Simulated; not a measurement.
# PbMg2, PBE: a self-consistent calculation at fixed positions

Program: an electronic-structure code (development build), plane waves with its own PAW datasets. The cell is a known structure type with other elements put in, at an estimated volume. It was generated, and needn't be a real material.

## Input

Lengths are in Å, energies in eV and positions fractional. Keys for the starting density, mixing and convergence are left out.

```yaml
crystal:
  lattice:
    - [0.0, 3.167238, 3.167238]
    - [3.167238, 0.0, 3.167238]
    - [3.167238, 3.167238, 0.0]
  atoms:
    - { symbol: Pb, position: [0.0, 0.0, 0.0] }
    - { symbol: Mg, position: [0.25, 0.25, 0.25] }
    - { symbol: Mg, position: [0.75, 0.75, 0.75] }
kpoints:
  mp_grid: { grid: [5, 5, 5], shift: [0.0, 0.0, 0.0] }
magnetization:
  spin_polarized: false
scf:
  occupations: { method: fermi_dirac, width: 0.0169 }
  lower_state_search: "off"
hamiltonian:
  pseudopotentials: { kind: paw }
  xc: pbe
basis:
  ecutwfc: 420
```

## Result

- Free energy: -15753.3328 eV per cell, -5251.1109 eV per atom (its zero depends on the PAW datasets)
- Energy extrapolated to zero smearing: -15753.3321 eV per cell
- Valence electrons: 34
- k-points at the start of the run: 10
- Spin: not polarised

Electrons near each atom are the smooth valence density's integral over a sphere (radii in Å: Pb 1.40, Mg 1.40). The spheres may overlap, only waves up to 11 Å⁻¹ are summed, and the values aren't ionic charges.

| Atom | Electrons |
|---|---|
| Pb 1 | 12.54 |
| Mg 2 | 9.15 |
| Mg 3 | 9.15 |

Long-wave Fourier components of the smooth valence density, as its integral over the cell times exp(-iG·r), in electrons:

| h k l | d, Å | Re | Im |
|---|---|---|---|
| 0 1 0 | 3.657 | 9.09 | 0.00 |
| 1 0 0 | 3.657 | 9.09 | 0.00 |
| 0 0 1 | 3.657 | 9.09 | 0.00 |
| 1 1 1 | 3.657 | 9.09 | 0.00 |
| 0 1 1 | 3.167 | -6.52 | 0.00 |
| 1 0 1 | 3.167 | -6.52 | 0.00 |
| 1 1 0 | 3.167 | -6.52 | 0.00 |
| 0 1 -1 | 2.240 | 17.3 | 0.00 |
| 1 0 -1 | 2.240 | 17.3 | 0.00 |
| 1 2 1 | 2.240 | 17.3 | 0.00 |
| 1 -1 0 | 2.240 | 17.3 | 0.00 |
| 2 1 1 | 2.240 | 17.3 | 0.00 |
| 1 1 2 | 2.240 | 17.3 | 0.00 |
| 0 2 1 | 1.910 | 3.75 | 0.00 |

This state isn't known to be the ground state.
